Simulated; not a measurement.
# BiGe2, HSE06: a self-consistent calculation at fixed positions

Program: an electronic-structure code (development build), plane waves with its own PAW datasets. The cell is a known structure type with other elements put in, at an estimated volume. It was generated, and needn't be a real material.

## Input

Lengths are in Å, energies in eV and positions fractional. Keys for the starting density, mixing and convergence are left out.

```yaml
crystal:
  lattice:
    - [0.0, 3.694182, 0.0]
    - [3.694182, 0.0, 0.0]
    - [1.847091, 1.847091, -4.962667]
  atoms:
    - { symbol: Bi, position: [0.0, 0.0, 0.0] }
    - { symbol: Ge, position: [0.333, 0.333, 0.334] }
    - { symbol: Ge, position: [0.667, 0.667, 0.666] }
kpoints:
  mp_grid: { grid: [3, 3, 2], shift: [0, 0, 0] }
magnetization:
  spin_polarized: false
scf:
  occupations: { method: methfessel_paxton, width: 0.1306 }
hamiltonian:
  pseudopotentials: { kind: paw }
  xc: hse06
basis:
  ecutwfc: 420
```

## Result

The hybrid ran on the mesh above. Its free energy and density were then corrected to a 5×5×4 mesh, by adding the change that a PBE run showed between the two meshes.

- Free energy: -20990.7645 eV per cell, -6996.9215 eV per atom (its zero depends on the PAW datasets)
- Valence electrons: 43
- k-points at the start of the run: 8
- Spin: not polarised

Electrons near each atom are the smooth valence density's integral over a sphere (radii in Å: Bi 1.40, Ge 1.40). The spheres may overlap, only waves up to 11 Å⁻¹ are summed, and the values aren't ionic charges.

| Atom | Electrons |
|---|---|
| Bi 1 | 12.83 |
| Ge 2 | 12.66 |
| Ge 3 | 12.66 |

Long-wave Fourier components of the smooth valence density, as its integral over the cell times exp(-iG·r), in electrons:

| h k l | d, Å | Re | Im |
|---|---|---|---|
| 0 0 1 | 4.963 | -0.49 | 0.00 |
| 0 1 0 | 3.462 | -1.29 | 0.00 |
| 0 1 1 | 3.462 | -1.29 | 0.00 |
| 1 0 0 | 3.462 | -1.29 | 0.00 |
| 1 0 1 | 3.462 | -1.29 | 0.00 |
| 1 1 1 | 2.612 | 24.3 | 0.00 |
| 1 -1 0 | 2.612 | 24.3 | 0.00 |
| 0 0 2 | 2.481 | -2.19 | 0.00 |
| 0 1 2 | 2.465 | 23.1 | 0.00 |
| 0 1 -1 | 2.465 | 23.2 | 0.00 |
| 1 0 2 | 2.465 | 23.1 | 0.00 |
| 1 0 -1 | 2.465 | 23.2 | 0.00 |
| 1 1 0 | 2.312 | -2.54 | 0.00 |
| 1 1 2 | 2.312 | -2.54 | 0.00 |

This state isn't known to be the ground state.
